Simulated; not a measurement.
# CrO2Cu, PBE +U: a self-consistent calculation at fixed positions

Program: an electronic-structure code (development build), plane waves with its own PAW datasets. The cell is a known structure type with other elements put in, then strained and with its atoms displaced. It was generated, and needn't be a real material.

## Input

Lengths are in Å, energies in eV and positions fractional. Keys for the starting density, mixing and convergence are left out.

```yaml
crystal:
  lattice:
    - [2.834133, 0.09722, 0.060513]
    - [-1.332871, 2.517755, -0.018541]
    - [0.068949, -1.682945, 5.931619]
  atoms:
    - { symbol: Cr, position: [0.504994, 0.998638, 0.5076] }
    - { symbol: O, position: [0.123381, 0.237159, 0.335581] }
    - { symbol: O, position: [0.880059, 0.770719, 0.665559] }
    - { symbol: Cu, position: [0.996234, 0.994743, 0.002308] }
kpoints:
  mp_grid: { grid: [7, 7, 3], shift: [0.0, 0.5, 0.5] }
magnetization:
  spin_polarized: true
scf:
  occupations: { method: gaussian, width: 0.0148 }
hamiltonian:
  pseudopotentials: { kind: paw }
  xc: pbe
  hubbard:
    projectors: all-electron-ortho-atomic
    sites:
      - { species: Cr, l: d, u: 2.8, j: 0.64 }
      - { species: Cu, l: d, u: 6.77, j: 0.96 }
basis:
  ecutwfc: 420
```

## Result

- Free energy: -11136.3700 eV per cell, -2784.0925 eV per atom (its zero depends on the PAW datasets)
- Energy extrapolated to zero smearing: -11136.3700 eV per cell
- Valence electrons: 45
- k-points at the start of the run: 74
- Spin: collinear
- Total spin moment of the cell: about 3.0 μB

Electrons near each atom are the smooth valence density's integral over a sphere (radii in Å: Cr 1.40, O 0.95, Cu 1.40). The spheres may overlap, only waves up to 11 Å⁻¹ are summed, and the values aren't ionic charges. The spin moments are the program's own, from other spheres that don't overlap.

| Atom | Electrons | Spin moment, μB |
|---|---|---|
| Cr 1 | 14.55 | 2.26 |
| O 2 | 5.77 | 0.02 |
| O 3 | 5.81 | 0.02 |
| Cu 4 | 18.48 | 0.02 |

Long-wave Fourier components of the smooth valence density, as its integral over the cell times exp(-iG·r), in electrons:

| h k l | d, Å | Re | Im |
|---|---|---|---|
| 0 0 1 | 5.935 | -0.46 | 0.34 |
| 0 0 2 | 2.968 | 19.4 | -1.27 |
| 1 0 0 | 2.538 | 10.8 | 0.52 |
| 0 1 -1 | 2.533 | 11.5 | 0.03 |
| 0 1 0 | 2.467 | 22.1 | 0.49 |
| 1 0 -1 | 2.424 | 22.7 | 0.61 |
| 1 -1 0 | 2.377 | 10.7 | 0.27 |
| 1 -1 1 | 2.344 | 21.7 | -0.96 |
| 1 0 1 | 2.252 | 13.2 | -0.38 |
| 0 1 -2 | 2.214 | 13.3 | 1.64 |
| 1 -1 -1 | 2.090 | 12.8 | 0.00 |
| 0 1 1 | 2.087 | -0.93 | 0.66 |
| 1 0 -2 | 2.033 | -1.06 | 0.20 |
| 1 -1 2 | 2.026 | -0.82 | 0.42 |

This state isn't known to be the ground state.
